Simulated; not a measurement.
# SmBaSbO6, r2SCAN: a self-consistent calculation at fixed positions

Program: an electronic-structure code (development build), plane waves with its own PAW datasets. The cell is a crystal's, with a point defect. It was generated, and needn't be a real material.

## Input

Lengths are in Å, energies in eV and positions fractional. Keys for the starting density, mixing and convergence are left out.

```yaml
crystal:
  lattice:
    - [-0.016176, 4.24037, 4.259529]
    - [4.266602, -0.03688, 4.280233]
    - [4.259742, 4.254214, -0.03002]
  atoms:
    - { symbol: Sm, position: [0.503872, 0.504814, 0.481186] }
    - { symbol: Ba, position: [0.748026, 0.758472, 0.740424] }
    - { symbol: Sb, position: [0.992812, 0.013205, 0.000789] }
    - { symbol: O, position: [0.754874, 0.234797, 0.237527] }
    - { symbol: O, position: [0.232967, 0.764429, 0.238005] }
    - { symbol: O, position: [0.24335, 0.775299, 0.753151] }
    - { symbol: O, position: [0.744855, 0.240306, 0.760528] }
    - { symbol: O, position: [0.221581, 0.243761, 0.746299] }
    - { symbol: O, position: [0.761662, 0.768765, 0.23691] }
kpoints:
  mp_grid: { grid: [4, 4, 4], shift: [0.5, 0.5, 0.5] }
magnetization:
  spin_polarized: false
scf:
  occupations: { method: fermi_dirac }
  lower_state_search: standard
hamiltonian:
  pseudopotentials: { kind: paw }
  xc: r2scan
basis:
  ecutwfc: 500
```

## Result

- Free energy: -24132.0119 eV per cell, -2681.3347 eV per atom (its zero depends on the PAW datasets)
- Energy extrapolated to zero smearing: -24131.8102 eV per cell
- Valence electrons: 77
- k-points at the start of the run: 32
- Spin: not polarised

Electrons near each atom are the smooth valence density's integral over a sphere (radii in Å: Sm 1.40, Ba 1.40, Sb 1.40, O 0.95). The spheres may overlap, only waves up to 11 Å⁻¹ are summed, and the values aren't ionic charges.

| Atom | Electrons |
|---|---|
| Sm 1 | 13.76 |
| Ba 2 | 7.31 |
| Sb 3 | 13.61 |
| O 4 | 5.70 |
| O 5 | 5.65 |
| O 6 | 5.59 |
| O 7 | 5.62 |
| O 8 | 5.65 |
| O 9 | 5.64 |

Long-wave Fourier components of the smooth valence density, as its integral over the cell times exp(-iG·r), in electrons:

| h k l | d, Å | Re | Im |
|---|---|---|---|
| 0 1 0 | 4.960 | 2.92 | 5.54 |
| 0 0 1 | 4.949 | 0.85 | 4.78 |
| 1 0 0 | 4.928 | 1.62 | 7.12 |
| 1 1 1 | 4.903 | 3.47 | -7.28 |
| 1 1 0 | 4.285 | 27.2 | -0.63 |
| 0 1 1 | 4.271 | 27.1 | 0.05 |
| 1 0 1 | 4.266 | 26.9 | 1.77 |
| 0 1 -1 | 3.041 | 11.8 | -1.91 |
| 1 0 -1 | 3.028 | 11.7 | -0.16 |
| 1 -1 0 | 3.026 | 11.8 | 1.13 |
| 1 2 1 | 3.022 | 12.2 | -0.52 |
| 1 1 2 | 3.010 | 11.5 | 1.59 |
| 2 1 1 | 3.005 | 12.1 | -1.67 |
| 1 1 -1 | 2.591 | -0.58 | 3.67 |

This state isn't known to be the ground state.
